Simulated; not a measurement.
# Sm4Tl4Mn6Sn2, a composed functional: a self-consistent calculation at fixed positions

Program: an electronic-structure code (development build), plane waves with its own PAW datasets. The cell is a stack of two films. It was generated, and needn't be a real material.

## Input

Lengths are in Å, energies in eV and positions fractional. Keys for the starting density, mixing and convergence are left out.

```yaml
crystal:
  lattice:
    - [6.052717, 0.074152, 0.104343]
    - [0.055663, 4.678638, 0.0185]
    - [0.254902, 0.060205, 14.266504]
  atoms:
    - { symbol: Sm, position: [0.397584, 0.928724, 0.076046] }
    - { symbol: Sm, position: [0.881267, 0.423489, 0.235416] }
    - { symbol: Sm, position: [0.38012, 0.927768, 0.395712] }
    - { symbol: Sm, position: [0.882149, 0.435587, 0.556119] }
    - { symbol: Tl, position: [0.891689, 0.938254, 0.076357] }
    - { symbol: Tl, position: [0.379487, 0.425174, 0.239955] }
    - { symbol: Tl, position: [0.885078, 0.933277, 0.394204] }
    - { symbol: Tl, position: [0.388896, 0.430768, 0.555189] }
    - { symbol: Mn, position: [0.060653, 0.631797, 0.767892] }
    - { symbol: Mn, position: [0.053752, 0.14331, 0.87041] }
    - { symbol: Mn, position: [0.315865, 0.638241, 0.924847] }
    - { symbol: Mn, position: [0.569645, 0.143227, 0.869428] }
    - { symbol: Mn, position: [0.557115, 0.631119, 0.763083] }
    - { symbol: Mn, position: [0.314709, 0.13504, 0.70896] }
    - { symbol: Sn, position: [0.808914, 0.645121, 0.929164] }
    - { symbol: Sn, position: [0.825375, 0.144149, 0.707748] }
kpoints:
  mp_grid: { grid: [3, 4, 2], shift: [0.0, 0.5, 0.0] }
magnetization:
  spin_polarized: false
scf:
  occupations: { method: fermi_dirac }
  lower_state_search: "off"
hamiltonian:
  pseudopotentials: { kind: paw }
  xc: { exchange: { rpbe: 0.45, slater: 0.55 }, correlation: pbesol }
basis:
  ecutwfc: 420
```

## Result

- Free energy: -112439.4074 eV per cell, -7027.4630 eV per atom (its zero depends on the PAW datasets)
- Energy extrapolated to zero smearing: -112437.3813 eV per cell
- Valence electrons: 234
- k-points at the start of the run: 12
- Spin: not polarised

Electrons near each atom are the smooth valence density's integral over a sphere (radii in Å: Sm 1.40, Tl 1.40, Mn 1.40, Sn 1.40). The spheres may overlap, only waves up to 11 Å⁻¹ are summed, and the values aren't ionic charges.

| Atom | Electrons |
|---|---|
| Sm 1 | 13.75 |
| Sm 2 | 13.66 |
| Sm 3 | 13.66 |
| Sm 4 | 13.82 |
| Tl 5 | 11.49 |
| Tl 6 | 11.43 |
| Tl 7 | 11.43 |
| Tl 8 | 11.43 |
| Mn 9 | 14.21 |
| Mn 10 | 14.21 |
| Mn 11 | 14.21 |
| Mn 12 | 14.21 |
| Mn 13 | 14.16 |
| Mn 14 | 14.14 |
| Sn 15 | 12.38 |
| Sn 16 | 12.49 |

Long-wave Fourier components of the smooth valence density, as its integral over the cell times exp(-iG·r), in electrons:

| h k l | d, Å | Re | Im |
|---|---|---|---|
| 0 0 1 | 14.260 | 19.7 | 42.3 |
| 0 0 2 | 7.130 | -20.7 | 24.5 |
| 1 0 0 | 6.049 | -1.02 | -1.64 |
| 1 0 1 | 5.640 | -0.70 | -0.81 |
| 1 0 -1 | 5.500 | -3.18 | -1.16 |
| 0 0 3 | 4.753 | -10.1 | -3.20 |
| 1 0 2 | 4.694 | 0.15 | -1.01 |
| 0 1 0 | 4.678 | -0.84 | -1.79 |
| 1 0 -2 | 4.535 | -4.80 | 1.58 |
| 0 1 1 | 4.455 | 18.8 | 10.8 |
| 0 1 -1 | 4.435 | 2.80 | 23.1 |
| 0 1 2 | 3.925 | -2.08 | 28.7 |
| 0 1 -2 | 3.897 | 27.1 | 7.75 |
| 1 0 3 | 3.802 | -8.53 | 1.64 |

This state isn't known to be the ground state.
